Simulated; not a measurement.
# Ga2Pt2Mn2, a composed functional: a self-consistent calculation at fixed positions

Program: an electronic-structure code (development build), plane waves with its own PAW datasets. The cell is disordered. It was generated, and needn't be a real material.

## Input

Lengths are in Å, energies in eV and positions fractional. Keys for the starting density, mixing and convergence are left out.

```yaml
crystal:
  lattice:
    - [4.774251, 0.432134, 0.765171]
    - [-0.038128, 4.583586, -0.33361]
    - [0.034063, 0.034915, 4.489137]
  atoms:
    - { symbol: Ga, position: [0.023938, 0.342612, 0.87851] }
    - { symbol: Ga, position: [0.515072, 0.490555, 0.885587] }
    - { symbol: Pt, position: [0.877825, 0.845061, 0.753638] }
    - { symbol: Pt, position: [0.293417, 0.519856, 0.421066] }
    - { symbol: Mn, position: [0.799557, 0.260237, 0.401343] }
    - { symbol: Mn, position: [0.323579, 0.996575, 0.132586] }
kpoints:
  mp_grid: { grid: [4, 4, 4], shift: [0.5, 0.0, 0.5] }
magnetization:
  spin_polarized: false
scf:
  occupations: { method: fermi_dirac }
  lower_state_search: "off"
hamiltonian:
  pseudopotentials: { kind: paw }
  xc:
    exchange: { pbe: { weight: 1.0, kappa: 0.556, mu: 0.2513 } }
    correlation: pbesol
basis:
  ecutwfc: 420
```

## Result

- Free energy: -40556.3116 eV per cell, -6759.3853 eV per atom (its zero depends on the PAW datasets)
- Energy extrapolated to zero smearing: -40556.0999 eV per cell
- Valence electrons: 92
- k-points at the start of the run: 32
- Spin: not polarised

Electrons near each atom are the smooth valence density's integral over a sphere (radii in Å: Ga 1.40, Pt 1.40, Mn 1.40). The spheres may overlap, only waves up to 11 Å⁻¹ are summed, and the values aren't ionic charges.

| Atom | Electrons |
|---|---|
| Ga 1 | 12.64 |
| Ga 2 | 12.58 |
| Pt 3 | 17.06 |
| Pt 4 | 17.20 |
| Mn 5 | 14.46 |
| Mn 6 | 14.35 |

Long-wave Fourier components of the smooth valence density, as the integral over the cell of the density times exp(-iG·r), in electrons:

| h k l | d, Å | Re | Im |
|---|---|---|---|
| 1 0 0 | 4.771 | 4.71 | -3.75 |
| 0 1 0 | 4.571 | -11.1 | -8.40 |
| 0 0 1 | 4.414 | 2.01 | 5.41 |
| 1 0 1 | 3.558 | -18.6 | 7.18 |
| 1 1 0 | 3.443 | 11.5 | 1.30 |
| 0 1 -1 | 3.306 | 16.8 | 7.23 |
| 1 -1 0 | 3.175 | 2.86 | 9.12 |
| 0 1 1 | 3.059 | -1.86 | -3.70 |
| 1 0 -1 | 2.995 | 10.0 | -16.3 |
| 1 -1 1 | 2.810 | 4.69 | 9.33 |
| 1 1 1 | 2.805 | -21.1 | -20.1 |
| 1 1 -1 | 2.633 | -1.89 | -11.3 |
| 1 -1 -1 | 2.394 | 9.82 | -28.5 |
| 2 0 0 | 2.386 | -3.97 | 21.1 |

This state isn't known to be the ground state. Spin polarisation was switched off, and a magnetic state may lie much lower.
